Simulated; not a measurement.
# Zn2O2, LC-ωPBE: a self-consistent calculation at fixed positions

Program: an electronic-structure code (development build), plane waves with its own PAW datasets. The cell is strained, with displaced atoms. It was generated, and needn't be a real material.

## Input

Lengths are in Å, energies in eV and positions fractional. Keys for the starting density, mixing and convergence are left out.

```yaml
crystal:
  lattice:
    - [3.097961, 0.100011, 0.075872]
    - [-1.462368, 2.682085, -0.139054]
    - [0.121359, -0.186764, 4.969078]
  atoms:
    - { symbol: Zn, position: [0.326569, 0.676322, 0.974546] }
    - { symbol: Zn, position: [0.658656, 0.33419, 0.499837] }
    - { symbol: O, position: [0.30433, 0.637438, 0.398482] }
    - { symbol: O, position: [0.711482, 0.392271, 0.862455] }
kpoints:
  mp_grid: { grid: [4, 4, 2], shift: [0, 0, 0] }
magnetization:
  spin_polarized: false
scf:
  occupations: { method: fermi_dirac }
hamiltonian:
  pseudopotentials: { kind: paw }
  xc: lc_wpbe
basis:
  ecutwfc: 420
```

## Result

The hybrid ran on the mesh above. Its free energy and density were then corrected to a 6×7×4 mesh, by adding the change that a PBE run showed between the two meshes.

- Free energy: -7776.9555 eV per cell, -1944.2389 eV per atom (its zero depends on the PAW datasets)
- Valence electrons: 36
- k-points at the start of the run: 20
- Spin: not polarised

Electrons near each atom are the smooth valence density's integral over a sphere (radii in Å: Zn 1.40, O 0.95). The spheres may overlap, only waves up to 11 Å⁻¹ are summed, and the values aren't ionic charges.

| Atom | Electrons |
|---|---|
| Zn 1 | 12.30 |
| Zn 2 | 12.77 |
| O 3 | 5.82 |
| O 4 | 5.90 |

Long-wave Fourier components of the smooth valence density, as its integral over the cell times exp(-iG·r), in electrons:

| h k l | d, Å | Re | Im |
|---|---|---|---|
| 0 0 1 | 4.954 | -1.03 | 2.50 |
| 1 0 0 | 2.768 | -10.6 | -0.24 |
| 0 1 0 | 2.722 | -13.7 | 0.81 |
| 1 -1 0 | 2.614 | -11.9 | -0.83 |
| 0 0 2 | 2.477 | 15.2 | 10.0 |
| 0 1 -1 | 2.467 | -2.02 | 10.5 |
| 1 0 1 | 2.424 | -2.87 | -7.90 |
| 1 0 -1 | 2.408 | 4.99 | -6.92 |
| 1 -1 1 | 2.393 | 3.15 | 6.84 |
| 0 1 1 | 2.312 | 2.85 | 7.61 |
| 1 -1 -1 | 2.238 | -3.78 | 8.16 |
| 0 1 -2 | 1.906 | -3.93 | 5.62 |
| 1 -1 2 | 1.875 | -7.77 | -3.26 |
| 1 0 2 | 1.853 | -4.63 | -3.56 |

This state isn't known to be the ground state.
